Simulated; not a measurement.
# O4CaGeLi2, RPBE: a self-consistent calculation at fixed positions

Program: an electronic-structure code (development build), plane waves with its own PAW datasets. The cell is a known structure type with other elements put in, at an estimated volume, with no exact symmetry. It was generated, and needn't be a real material.

## Input

Lengths are in Å, energies in eV and positions fractional. Keys for the starting density, mixing and convergence are left out.

```yaml
crystal:
  lattice:
    - [-2.60320318, 2.67554456, 3.37687611]
    - [2.59064805, -2.64221813, 3.34111029]
    - [2.55424093, 2.59325689, -3.35089726]
  atoms:
    - { symbol: O, position: [0.346284, 0.341353, 0.386229] }
    - { symbol: O, position: [0.716634, 0.145881, 0.107801] }
    - { symbol: O, position: [0.945635, 0.905627, 0.590972] }
    - { symbol: O, position: [0.051832, 0.670905, 0.98379] }
    - { symbol: Ca, position: [0.475101, 0.46085, 0.969252] }
    - { symbol: Ge, position: [0.023928, 0.007702, 0.018064] }
    - { symbol: Li, position: [0.767072, 0.273959, 0.50548] }
    - { symbol: Li, position: [0.259435, 0.708906, 0.508278] }
kpoints:
  mp_grid: { grid: [4, 5, 5], shift: [0.0, 0.0, 0.5] }
magnetization:
  spin_polarized: false
scf:
  occupations: { method: fermi_dirac, width: 0.0186 }
  lower_state_search: "off"
hamiltonian:
  pseudopotentials: { kind: paw }
  xc: rpbe
basis:
  ecutwfc: 420
```

## Result

- Free energy: -8815.7346 eV per cell, -1101.9668 eV per atom (its zero depends on the PAW datasets)
- Energy extrapolated to zero smearing: -8815.7346 eV per cell
- Valence electrons: 54
- k-points at the start of the run: 51
- Spin: not polarised

Electrons near each atom are the smooth valence density's integral over a sphere (radii in Å: O 0.95, Ca 1.40, Ge 1.40, Li 1.40). The spheres may overlap, only waves up to 11 Å⁻¹ are summed, and the values aren't ionic charges.

| Atom | Electrons |
|---|---|
| O 1 | 5.89 |
| O 2 | 5.74 |
| O 3 | 5.74 |
| O 4 | 5.87 |
| Ca 5 | 8.50 |
| Ge 6 | 15.53 |
| Li 7 | 4.36 |
| Li 8 | 3.42 |

Long-wave Fourier components of the smooth valence density, as the integral over the cell of the density times exp(-iG·r), in electrons:

| h k l | d, Å | Re | Im |
|---|---|---|---|
| 1 0 0 | 4.165 | 10.0 | -1.78 |
| 0 1 -1 | 4.126 | 11.1 | 0.67 |
| 1 0 -1 | 4.091 | 6.38 | -1.91 |
| 0 1 0 | 4.077 | 5.48 | -3.34 |
| 1 -1 0 | 3.716 | 14.6 | -3.83 |
| 0 0 1 | 3.646 | 13.5 | -3.05 |
| 1 1 -1 | 3.359 | 10.1 | 0.63 |
| 1 -1 1 | 2.634 | 6.38 | -0.95 |
| 1 -1 -1 | 2.572 | 2.67 | -3.54 |
| 2 0 -1 | 2.504 | 15.1 | -15.3 |
| 0 2 -1 | 2.480 | 14.8 | -12.4 |
| 1 1 0 | 2.476 | 18.7 | 13.8 |
| 1 1 -2 | 2.465 | 15.8 | 13.0 |
| 2 -1 0 | 2.236 | 1.33 | -9.87 |

This state isn't known to be the ground state.
